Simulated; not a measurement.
# Ba2Be2S6, r2SCAN: a self-consistent calculation at fixed positions

Program: an electronic-structure code (development build), plane waves with its own PAW datasets. The cell is a known structure type with other elements put in, then strained and with its atoms displaced. It was generated, and needn't be a real material.

## Input

Lengths are in Å, energies in eV and positions fractional. Keys for the starting density, mixing and convergence are left out.

```yaml
crystal:
  lattice:
    - [3.298181, 5.548289, 0.08195]
    - [3.334521, -5.569666, -0.018352]
    - [-0.052701, -0.048894, -5.351549]
  atoms:
    - { symbol: Ba, position: [0.320943, 0.640591, 0.754639] }
    - { symbol: Ba, position: [0.668539, 0.339538, 0.2295] }
    - { symbol: Be, position: [0.053881, 0.008334, 0.011958] }
    - { symbol: Be, position: [0.041724, 0.019325, 0.552707] }
    - { symbol: S, position: [0.842098, 0.206069, 0.77541] }
    - { symbol: S, position: [0.164351, 0.79975, 0.270185] }
    - { symbol: S, position: [0.373748, 0.176196, 0.786049] }
    - { symbol: S, position: [0.678388, 0.824012, 0.255621] }
    - { symbol: S, position: [0.15208, 0.315053, 0.255006] }
    - { symbol: S, position: [0.864433, 0.701688, 0.733227] }
kpoints:
  mp_grid: { grid: [3, 3, 4], shift: [0.5, 0.5, 0.0] }
magnetization:
  spin_polarized: false
scf:
  occupations: { method: fermi_dirac }
  lower_state_search: "off"
hamiltonian:
  pseudopotentials: { kind: paw }
  xc: r2scan
basis:
  ecutwfc: 500
```

## Result

- Free energy: -17559.4874 eV per cell, -1755.9487 eV per atom (its zero depends on the PAW datasets)
- Energy extrapolated to zero smearing: -17559.3438 eV per cell
- Valence electrons: 60
- k-points at the start of the run: 19
- Spin: not polarised

Electrons near each atom are the smooth valence density's integral over a sphere (radii in Å: Ba 1.40, Be 1.31, S 1.32). The spheres may overlap, only waves up to 11 Å⁻¹ are summed, and the values aren't ionic charges.

| Atom | Electrons |
|---|---|
| Ba 1 | 7.37 |
| Ba 2 | 7.40 |
| Be 3 | 1.97 |
| Be 4 | 1.98 |
| S 5 | 5.21 |
| S 6 | 5.25 |
| S 7 | 5.39 |
| S 8 | 5.13 |
| S 9 | 5.30 |
| S 10 | 5.33 |

Long-wave Fourier components of the smooth valence density, as its integral over the cell times exp(-iG·r), in electrons:

| h k l | d, Å | Re | Im |
|---|---|---|---|
| 0 1 0 | 5.712 | -1.84 | -0.69 |
| 1 0 0 | 5.678 | 1.62 | -0.54 |
| 1 -1 0 | 5.558 | -0.57 | -1.12 |
| 0 0 1 | 5.350 | 1.55 | 0.21 |
| 1 0 -1 | 3.946 | -4.04 | 0.37 |
| 0 1 -1 | 3.919 | 1.58 | -2.50 |
| 0 1 1 | 3.890 | -1.34 | -2.63 |
| 1 -1 -1 | 3.890 | 1.25 | 0.11 |
| 1 0 1 | 3.844 | 1.64 | 0.33 |
| 1 -1 1 | 3.820 | -2.15 | -1.02 |
| 1 1 0 | 3.316 | 3.15 | 1.64 |
| 1 -2 0 | 3.244 | 3.34 | -2.24 |
| 2 -1 0 | 3.225 | 2.98 | 1.13 |
| 0 2 0 | 2.856 | -11.6 | 0.15 |

This state isn't known to be the ground state.
